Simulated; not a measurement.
# Rh2N4, r2SCAN: a self-consistent calculation at fixed positions

Program: an electronic-structure code (development build), plane waves with its own PAW datasets. The cell is a known structure type with other elements put in, then strained and with its atoms displaced. It was generated, and needn't be a real material.

## Input

Lengths are in Å, energies in eV and positions fractional. Keys for the starting density, mixing and convergence are left out.

```yaml
crystal:
  lattice:
    - [4.488854, 0.019476, -0.064632]
    - [0.019476, 4.622121, 0.001296]
    - [-0.045727, 0.000917, 3.256783]
  atoms:
    - { symbol: Rh, position: [0.009616, 0.99503, 0.99275] }
    - { symbol: Rh, position: [0.486772, 0.495317, 0.489954] }
    - { symbol: "N", position: [0.31441, 0.310228, 0.985406] }
    - { symbol: "N", position: [0.194217, 0.804714, 0.508641] }
    - { symbol: "N", position: [0.677619, 0.69045, 0.96558] }
    - { symbol: "N", position: [0.805784, 0.193164, 0.495185] }
kpoints:
  mp_grid: { grid: [4, 4, 6], shift: [0.5, 0.5, 0.0] }
magnetization:
  spin_polarized: false
scf:
  occupations: { method: fermi_dirac }
  lower_state_search: "off"
hamiltonian:
  pseudopotentials: { kind: paw }
  xc: r2scan
basis:
  ecutwfc: 500
```

## Result

- Free energy: -14362.6211 eV per cell, -2393.7702 eV per atom (its zero depends on the PAW datasets)
- Energy extrapolated to zero smearing: -14362.5330 eV per cell
- Valence electrons: 54
- k-points at the start of the run: 48
- Spin: not polarised

Electrons near each atom are the smooth valence density's integral over a sphere (radii in Å: Rh 1.40, N 1.02). The spheres may overlap, only waves up to 11 Å⁻¹ are summed, and the values aren't ionic charges.

| Atom | Electrons |
|---|---|
| Rh 1 | 16.72 |
| Rh 2 | 16.99 |
| N 3 | 4.77 |
| N 4 | 4.79 |
| N 5 | 4.69 |
| N 6 | 4.70 |

Long-wave Fourier components of the smooth valence density, as its integral over the cell times exp(-iG·r), in electrons:

| h k l | d, Å | Re | Im |
|---|---|---|---|
| 0 1 0 | 4.622 | -0.19 | 0.05 |
| 1 0 0 | 4.487 | -0.57 | -2.01 |
| 0 0 1 | 3.256 | -0.07 | 0.96 |
| 1 1 0 | 3.233 | 24.4 | 0.86 |
| 1 -1 0 | 3.206 | 23.7 | -0.20 |
| 1 0 -1 | 2.672 | 14.5 | -0.57 |
| 0 1 1 | 2.663 | 14.1 | 1.21 |
| 0 1 -1 | 2.661 | 15.3 | -0.22 |
| 1 0 1 | 2.600 | 13.9 | 0.74 |
| 1 1 -1 | 2.317 | -8.63 | -0.64 |
| 0 2 0 | 2.311 | 8.65 | 0.94 |
| 1 -1 -1 | 2.308 | 8.48 | -1.65 |
| 1 1 1 | 2.272 | -7.81 | -1.74 |
| 1 -1 1 | 2.261 | 8.58 | -0.45 |

This state isn't known to be the ground state.
